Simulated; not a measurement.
# I2ZrTeS6, PBE: a self-consistent calculation at fixed positions

Program: an electronic-structure code (development build), plane waves with its own PAW datasets. The cell is a known structure type with other elements put in, at an estimated volume. It was generated, and needn't be a real material.

## Input

Lengths are in Å, energies in eV and positions fractional. Keys for the starting density, mixing and convergence are left out.

```yaml
crystal:
  lattice:
    - [3.344264, 5.792432, 0.0]
    - [-3.344264, 5.792432, 0.0]
    - [-3.344264, 1.930806, 5.969316]
  atoms:
    - { symbol: I, position: [0.286, 0.428, 0.858] }
    - { symbol: I, position: [0.765, 0.47, 0.295] }
    - { symbol: Zr, position: [0.0002, 0.9996, 0.0006] }
    - { symbol: Te, position: [0.4942, 0.0116, 0.4826] }
    - { symbol: S, position: [0.127, 0.162, 0.213] }
    - { symbol: S, position: [0.711, 0.914, 0.213] }
    - { symbol: S, position: [0.375, 0.498, 0.213] }
    - { symbol: S, position: [0.223, 0.16, 0.731] }
    - { symbol: S, position: [0.617, 0.492, 0.731] }
    - { symbol: S, position: [0.891, 0.886, 0.731] }
kpoints:
  mp_grid: { grid: [3, 4, 3], shift: [0.0, 0.0, 0.0] }
magnetization:
  spin_polarized: false
scf:
  occupations: { method: fermi_dirac, width: 0.0541 }
  lower_state_search: "off"
hamiltonian:
  pseudopotentials: { kind: paw }
  xc: pbe
basis:
  ecutwfc: 420
```

## Result

- Free energy: -31599.4338 eV per cell, -3159.9434 eV per atom (its zero depends on the PAW datasets)
- Energy extrapolated to zero smearing: -31599.3867 eV per cell
- Valence electrons: 98
- k-points at the start of the run: 19
- Spin: not polarised

Electrons near each atom are the smooth valence density's integral over a sphere (radii in Å: I 1.40, Zr 1.40, Te 1.40, S 1.32). The spheres may overlap, only waves up to 11 Å⁻¹ are summed, and the values aren't ionic charges.

| Atom | Electrons |
|---|---|
| I 1 | 15.03 |
| I 2 | 15.04 |
| Zr 3 | 10.02 |
| Te 4 | 14.00 |
| S 5 | 5.37 |
| S 6 | 5.37 |
| S 7 | 5.37 |
| S 8 | 5.30 |
| S 9 | 5.30 |
| S 10 | 5.30 |

Long-wave Fourier components of the smooth valence density, as its integral over the cell times exp(-iG·r), in electrons:

| h k l | d, Å | Re | Im |
|---|---|---|---|
| 0 0 1 | 5.969 | 2.90 | -3.81 |
| 0 1 1 | 5.511 | -5.84 | -0.73 |
| 1 0 0 | 5.511 | -5.84 | -0.74 |
| 1 1 0 | 5.511 | -5.84 | 0.73 |
| 1 0 -1 | 4.864 | -1.24 | -11.8 |
| 1 1 1 | 4.864 | -1.24 | 11.8 |
| 0 1 0 | 4.864 | -1.24 | -11.8 |
| 0 1 2 | 3.542 | 31.9 | -10.5 |
| 1 0 1 | 3.542 | 31.9 | -10.5 |
| 1 1 -1 | 3.542 | 31.9 | 10.5 |
| 1 -1 -1 | 3.344 | 29.9 | -0.43 |
| 2 1 0 | 3.344 | 29.9 | 0.44 |
| 1 2 1 | 3.344 | 29.9 | -0.44 |
| 1 1 2 | 3.046 | -7.36 | 2.90 |

This state isn't known to be the ground state.
